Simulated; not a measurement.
# B3La3Pt6, PBE: a self-consistent calculation at fixed positions

Program: an electronic-structure code (development build), plane waves with its own PAW datasets. The cell is strained, with displaced atoms. It was generated, and needn't be a real material.

## Input

Lengths are in Å, energies in eV and positions fractional. Keys for the starting density, mixing and convergence are left out.

```yaml
crystal:
  lattice:
    - [5.758212, -0.03271, -0.005601]
    - [-2.907434, 4.942083, 0.05734]
    - [-0.008011, 0.090069, 7.923261]
  atoms:
    - { symbol: B, position: [0.494002, 0.006884, 0.495545] }
    - { symbol: B, position: [0.490545, 0.491282, 0.833419] }
    - { symbol: B, position: [0.997457, 0.501908, 0.163858] }
    - { symbol: La, position: [0.498638, 0.003977, 0.000972] }
    - { symbol: La, position: [0.489315, 0.488866, 0.326245] }
    - { symbol: La, position: [0.991496, 0.500699, 0.66337] }
    - { symbol: Pt, position: [0.156104, 0.31665, 0.000273] }
    - { symbol: Pt, position: [0.852115, 0.143684, 0.330867] }
    - { symbol: Pt, position: [0.6988, 0.852555, 0.666248] }
    - { symbol: Pt, position: [0.852722, 0.691974, 0.997946] }
    - { symbol: Pt, position: [0.160302, 0.858645, 0.332381] }
    - { symbol: Pt, position: [0.3047, 0.156273, 0.660922] }
kpoints:
  mp_grid: { grid: [4, 4, 3], shift: [0.5, 0.0, 0.0] }
magnetization:
  spin_polarized: false
scf:
  occupations: { method: fermi_dirac }
  lower_state_search: "off"
hamiltonian:
  pseudopotentials: { kind: paw }
  xc: pbe
basis:
  ecutwfc: 420
```

## Result

- Free energy: -94366.7967 eV per cell, -7863.8997 eV per atom (its zero depends on the PAW datasets)
- Energy extrapolated to zero smearing: -94366.7248 eV per cell
- Valence electrons: 150
- k-points at the start of the run: 24
- Spin: not polarised

Electrons near each atom are the smooth valence density's integral over a sphere (radii in Å: B 1.15, La 1.40, Pt 1.40). The spheres may overlap, only waves up to 11 Å⁻¹ are summed, and the values aren't ionic charges.

| Atom | Electrons |
|---|---|
| B 1 | 2.94 |
| B 2 | 2.95 |
| B 3 | 2.95 |
| La 4 | 8.19 |
| La 5 | 8.21 |
| La 6 | 8.19 |
| Pt 7 | 17.09 |
| Pt 8 | 17.03 |
| Pt 9 | 17.00 |
| Pt 10 | 17.05 |
| Pt 11 | 17.08 |
| Pt 12 | 17.06 |

Long-wave Fourier components of the smooth valence density, as the integral over the cell of the density times exp(-iG·r), in electrons:

| h k l | d, Å | Re | Im |
|---|---|---|---|
| 0 0 1 | 7.922 | -0.01 | -0.72 |
| 1 -1 0 | 4.996 | 15.0 | -0.37 |
| 1 0 0 | 4.946 | 14.7 | -1.37 |
| 0 1 0 | 4.925 | 14.8 | -1.15 |
| 1 -1 -1 | 4.250 | 6.10 | -13.2 |
| 0 1 1 | 4.225 | -19.4 | -0.45 |
| 1 0 1 | 4.214 | 6.89 | -13.4 |
| 1 -1 1 | 4.201 | 6.61 | 13.7 |
| 1 0 -1 | 4.177 | 9.87 | 14.0 |
| 0 1 -1 | 4.141 | -18.3 | 2.22 |
| 0 0 2 | 3.961 | 0.23 | -0.90 |
| 1 -1 -2 | 3.123 | 3.22 | 6.26 |
| 0 1 2 | 3.121 | -11.1 | 0.88 |
| 1 0 2 | 3.107 | 5.25 | 6.89 |

This state isn't known to be the ground state.
